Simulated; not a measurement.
# SnSe4Cu2Hg, PBE with spin-orbit coupling: a self-consistent calculation at fixed positions

Program: an electronic-structure code (development build), plane waves with its own PAW datasets. The cell is strained, with displaced atoms. It was generated, and needn't be a real material.

## Input

Lengths are in Å, energies in eV and positions fractional. Keys for the starting density, mixing and convergence are left out.

```yaml
crystal:
  lattice:
    - [-0.085493, 5.76797, -0.109605]
    - [5.648315, -0.085493, -0.093859]
    - [2.87334, 2.94859, -5.881254]
  atoms:
    - { symbol: Sn, position: [0.539284, 0.510761, 0.970864] }
    - { symbol: Se, position: [0.422656, 0.383656, 0.699727] }
    - { symbol: Se, position: [0.625231, 0.093495, 0.277556] }
    - { symbol: Se, position: [0.880412, 0.900332, 0.717597] }
    - { symbol: Se, position: [0.107494, 0.596096, 0.277508] }
    - { symbol: Cu, position: [0.758914, 0.262399, 0.488855] }
    - { symbol: Cu, position: [0.221413, 0.755801, 0.475132] }
    - { symbol: Hg, position: [0.009476, 0.959844, 0.998863] }
kpoints:
  mp_grid: { grid: [4, 4, 3], shift: [0.5, 0.0, 0.5] }
magnetization:
  noncollinear: true
  spin_orbit: true
scf:
  occupations: { method: fermi_dirac }
hamiltonian:
  pseudopotentials: { kind: paw_fr }
  xc: pbe
basis:
  ecutwfc: 420
```

## Result

- Free energy: -55009.5436 eV per cell, -6876.1929 eV per atom (its zero depends on the PAW datasets)
- Energy extrapolated to zero smearing: -55009.5317 eV per cell
- Valence electrons: 136
- k-points at the start of the run: 24
- Spin: spinor wavefunctions, with every site's spin moment under 0.01 μB

Electrons near each atom are the smooth valence density's integral over a sphere (radii in Å: Sn 1.40, Se 1.40, Cu 1.40, Hg 1.40). The spheres may overlap, only waves up to 11 Å⁻¹ are summed, and the values aren't ionic charges.

| Atom | Electrons |
|---|---|
| Sn 1 | 12.30 |
| Se 2 | 15.13 |
| Se 3 | 15.07 |
| Se 4 | 15.28 |
| Se 5 | 15.33 |
| Cu 6 | 19.00 |
| Cu 7 | 18.65 |
| Hg 8 | 18.72 |

Long-wave Fourier components of the smooth valence density, as its integral over the cell times exp(-iG·r), in electrons:

| h k l | d, Å | Re | Im |
|---|---|---|---|
| 0 0 1 | 5.774 | -18.1 | -2.30 |
| 1 0 1 | 5.237 | -0.21 | -3.99 |
| 0 1 1 | 5.139 | 9.22 | 5.34 |
| 1 0 0 | 5.079 | 8.75 | 6.06 |
| 0 1 0 | 5.005 | 5.36 | 3.97 |
| 1 -1 0 | 4.096 | -8.05 | -8.39 |
| 1 1 1 | 3.971 | -7.20 | 0.10 |
| 1 1 2 | 3.351 | 54.4 | -35.6 |
| 1 -1 1 | 3.346 | 53.6 | 47.6 |
| 1 -1 -1 | 3.336 | 45.3 | -51.7 |
| 1 0 2 | 3.259 | 9.94 | -0.69 |
| 0 1 2 | 3.231 | -2.23 | 1.70 |
| 1 1 0 | 3.199 | 51.3 | 43.7 |
| 1 0 -1 | 3.146 | 5.99 | 4.91 |

This state isn't known to be the ground state.
